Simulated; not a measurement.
# BaSb2NiO4Rh, PBE: a self-consistent calculation at fixed positions

Program: an electronic-structure code (development build), plane waves with its own PAW datasets. The cell is a crystal's, with a point defect. It was generated, and needn't be a real material.

## Input

Lengths are in Å, energies in eV and positions fractional. Keys for the starting density, mixing and convergence are left out.

```yaml
crystal:
  lattice:
    - [-0.040106, 5.860155, 0.060698]
    - [3.843495, -0.02622, -0.002925]
    - [1.906102, 2.857171, -5.678809]
  atoms:
    - { symbol: Ba, position: [0.000609, 0.005947, 0.998452] }
    - { symbol: Sb, position: [0.697512, 0.208019, 0.592953] }
    - { symbol: Sb, position: [0.293925, 0.794207, 0.407729] }
    - { symbol: Ni, position: [0.499182, 0.493058, 0.000633] }
    - { symbol: O, position: [0.114524, 0.339664, 0.299194] }
    - { symbol: O, position: [0.593962, 0.34756, 0.294705] }
    - { symbol: Rh, position: [0.890125, 0.649206, 0.702173] }
    - { symbol: O, position: [0.407263, 0.649496, 0.706823] }
    - { symbol: O, position: [0.511899, 0.992842, 0.997185] }
kpoints:
  mp_grid: { grid: [4, 5, 3], shift: [0.0, 0.5, 0.5] }
magnetization:
  spin_polarized: false
scf:
  occupations: { method: fermi_dirac }
  lower_state_search: "off"
hamiltonian:
  pseudopotentials: { kind: paw }
  xc: pbe
basis:
  ecutwfc: 420
```

## Result

- Free energy: -33426.9605 eV per cell, -3714.1067 eV per atom (its zero depends on the PAW datasets)
- Energy extrapolated to zero smearing: -33426.9012 eV per cell
- Valence electrons: 99
- k-points at the start of the run: 31
- Spin: not polarised

Electrons near each atom are the smooth valence density's integral over a sphere (radii in Å: Ba 1.40, Sb 1.40, Ni 1.38, O 0.95, Rh 1.40). The spheres may overlap, only waves up to 11 Å⁻¹ are summed, and the values aren't ionic charges.

| Atom | Electrons |
|---|---|
| Ba 1 | 7.42 |
| Sb 2 | 13.20 |
| Sb 3 | 13.14 |
| Ni 4 | 18.18 |
| O 5 | 5.58 |
| O 6 | 5.57 |
| Rh 7 | 16.98 |
| O 8 | 5.58 |
| O 9 | 5.68 |

Long-wave Fourier components of the smooth valence density, as its integral over the cell times exp(-iG·r), in electrons:

| h k l | d, Å | Re | Im |
|---|---|---|---|
| 0 0 1 | 5.707 | -0.94 | 9.12 |
| 1 0 0 | 5.257 | -15.9 | 5.81 |
| 1 0 1 | 5.169 | -30.2 | 5.18 |
| 0 1 1 | 3.644 | -15.7 | -6.71 |
| 0 1 0 | 3.641 | -15.5 | 5.15 |
| 1 -1 0 | 3.234 | -3.67 | -7.28 |
| 1 0 -1 | 3.222 | 2.92 | -5.63 |
| 1 1 1 | 3.194 | -3.87 | -6.45 |
| 1 0 2 | 3.161 | -1.06 | -5.87 |
| 2 0 1 | 2.929 | 14.5 | 0.05 |
| 0 0 2 | 2.853 | 7.99 | -3.36 |
| 1 -1 -1 | 2.829 | 19.6 | 2.48 |
| 1 1 0 | 2.799 | 19.8 | 2.25 |
| 1 -1 1 | 2.798 | 31.0 | 2.26 |

This state isn't known to be the ground state.
